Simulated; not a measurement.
# Y2S4Cu2, r2SCAN +U: a self-consistent calculation at fixed positions

Program: an electronic-structure code (development build), plane waves with its own PAW datasets. The cell is a known structure type with other elements put in, at an estimated volume. It was generated, and needn't be a real material.

## Input

Lengths are in Å, energies in eV and positions fractional. Keys for the starting density, mixing and convergence are left out.

```yaml
crystal:
  lattice:
    - [7.32162827, 0.0, 0.0]
    - [-1.83040656, 3.1703647, 0.0]
    - [-1.83040656, 1.05678823, 6.72979678]
  atoms:
    - { symbol: "Y", position: [0.25, 0.5, 0.5] }
    - { symbol: "Y", position: [0.75, 0.5, 0.5] }
    - { symbol: S, position: [0.1315, 0.737, 0.789] }
    - { symbol: S, position: [0.6315, 0.737, 0.789] }
    - { symbol: S, position: [0.3685, 0.263, 0.211] }
    - { symbol: S, position: [0.8685, 0.263, 0.211] }
    - { symbol: Cu, position: [0.0, 0.0, 0.0] }
    - { symbol: Cu, position: [0.5, 0.0, 0.0] }
kpoints:
  mp_grid: { grid: [3, 6, 3], shift: [0.0, 0.5, 0.0] }
magnetization:
  spin_polarized: true
scf:
  occupations: { method: fermi_dirac }
hamiltonian:
  pseudopotentials: { kind: paw }
  xc: r2scan
  hubbard:
    projectors: all-electron-ortho-atomic
    sites: [{ species: Cu, l: d, u: 5.82, j: 0.59 }]
basis:
  ecutwfc: 500
```

## Result

- Free energy: -24613.9779 eV per cell, -3076.7472 eV per atom (its zero depends on the PAW datasets)
- Energy extrapolated to zero smearing: -24613.9732 eV per cell
- Valence electrons: 84
- k-points at the start of the run: 27
- Spin: collinear, with every site's spin moment under 0.01 μB

Electrons near each atom are the smooth valence density's integral over a sphere (radii in Å: Y 1.40, S 1.32, Cu 1.40). The spheres may overlap, only waves up to 11 Å⁻¹ are summed, and the values aren't ionic charges.

| Atom | Electrons |
|---|---|
| Y 1 | 8.76 |
| Y 2 | 8.76 |
| S 3 | 5.41 |
| S 4 | 5.41 |
| S 5 | 5.41 |
| S 6 | 5.41 |
| Cu 7 | 18.37 |
| Cu 8 | 18.37 |

Long-wave Fourier components of the smooth valence density, as its integral over the cell times exp(-iG·r), in electrons:

| h k l | d, Å | Re | Im |
|---|---|---|---|
| 0 0 1 | 6.730 | 22.7 | 0.00 |
| 0 0 2 | 3.365 | 30.7 | 0.00 |
| 0 1 0 | 3.132 | 18.0 | 0.00 |
| 2 -1 -1 | 3.132 | 18.0 | 0.00 |
| 2 0 0 | 3.132 | 18.0 | 0.00 |
| 0 1 1 | 3.025 | 29.2 | 0.00 |
| 2 -1 0 | 3.025 | 29.2 | 0.00 |
| 2 0 -1 | 3.025 | 29.2 | 0.00 |
| 2 -1 -2 | 2.685 | 45.1 | 0.00 |
| 0 1 -1 | 2.685 | 45.1 | 0.00 |
| 2 0 1 | 2.685 | 45.1 | 0.00 |
| 0 1 2 | 2.494 | 15.9 | 0.00 |
| 2 -1 1 | 2.494 | 15.9 | 0.00 |
| 2 0 -2 | 2.494 | 15.9 | 0.00 |

This state isn't known to be the ground state.
